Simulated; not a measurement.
# Ag2Ga2Mo, PBE: a self-consistent calculation at fixed positions

Program: an electronic-structure code (development build), plane waves with its own PAW datasets. The cell is a known structure type with other elements put in, then strained and with its atoms displaced. It was generated, and needn't be a real material.

## Input

Lengths are in Å, energies in eV and positions fractional. Keys for the starting density, mixing and convergence are left out.

```yaml
crystal:
  lattice:
    - [0.037047, 4.098914, 0.019088]
    - [4.131294, 0.037047, 0.033239]
    - [2.043711, 2.044746, -4.975587]
  atoms:
    - { symbol: Ag, position: [0.762697, 0.258165, 0.497535] }
    - { symbol: Ag, position: [0.250939, 0.793573, 0.485066] }
    - { symbol: Ga, position: [0.340128, 0.375877, 0.210964] }
    - { symbol: Ga, position: [0.618077, 0.567084, 0.756787] }
    - { symbol: Mo, position: [0.01717, 0.978558, 0.013012] }
kpoints:
  mp_grid: { grid: [5, 5, 4], shift: [0.5, 0.0, 0.5] }
magnetization:
  spin_polarized: false
scf:
  occupations: { method: fermi_dirac }
  lower_state_search: "off"
hamiltonian:
  pseudopotentials: { kind: paw }
  xc: pbe
basis:
  ecutwfc: 420
```

## Result

- Free energy: -27699.7386 eV per cell, -5539.9477 eV per atom (its zero depends on the PAW datasets)
- Energy extrapolated to zero smearing: -27699.7034 eV per cell
- Valence electrons: 78
- k-points at the start of the run: 50
- Spin: not polarised

Electrons near each atom are the smooth valence density's integral over a sphere (radii in Å: Ag 1.40, Ga 1.40, Mo 1.40). The spheres may overlap, only waves up to 11 Å⁻¹ are summed, and the values aren't ionic charges.

| Atom | Electrons |
|---|---|
| Ag 1 | 18.47 |
| Ag 2 | 18.39 |
| Ga 3 | 12.57 |
| Ga 4 | 12.56 |
| Mo 5 | 12.19 |

Long-wave Fourier components of the smooth valence density, as its integral over the cell times exp(-iG·r), in electrons:

| h k l | d, Å | Re | Im |
|---|---|---|---|
| 0 0 1 | 5.001 | -18.1 | -2.35 |
| 0 1 0 | 3.839 | -3.95 | -2.25 |
| 1 0 0 | 3.804 | -2.48 | -2.81 |
| 0 1 1 | 3.796 | -5.89 | -3.10 |
| 1 0 1 | 3.780 | -9.78 | -5.82 |
| 1 1 1 | 2.936 | -0.61 | 10.5 |
| 1 -1 0 | 2.884 | 0.17 | -5.51 |
| 0 1 -1 | 2.615 | 10.4 | 2.72 |
| 1 0 -1 | 2.598 | 17.6 | 0.16 |
| 1 0 2 | 2.575 | 14.9 | 0.59 |
| 0 1 2 | 2.574 | 16.7 | 3.67 |
| 1 1 0 | 2.552 | 29.3 | -3.88 |
| 1 1 2 | 2.512 | 30.4 | -1.47 |
| 1 -1 1 | 2.503 | 33.3 | 2.08 |

This state isn't known to be the ground state.
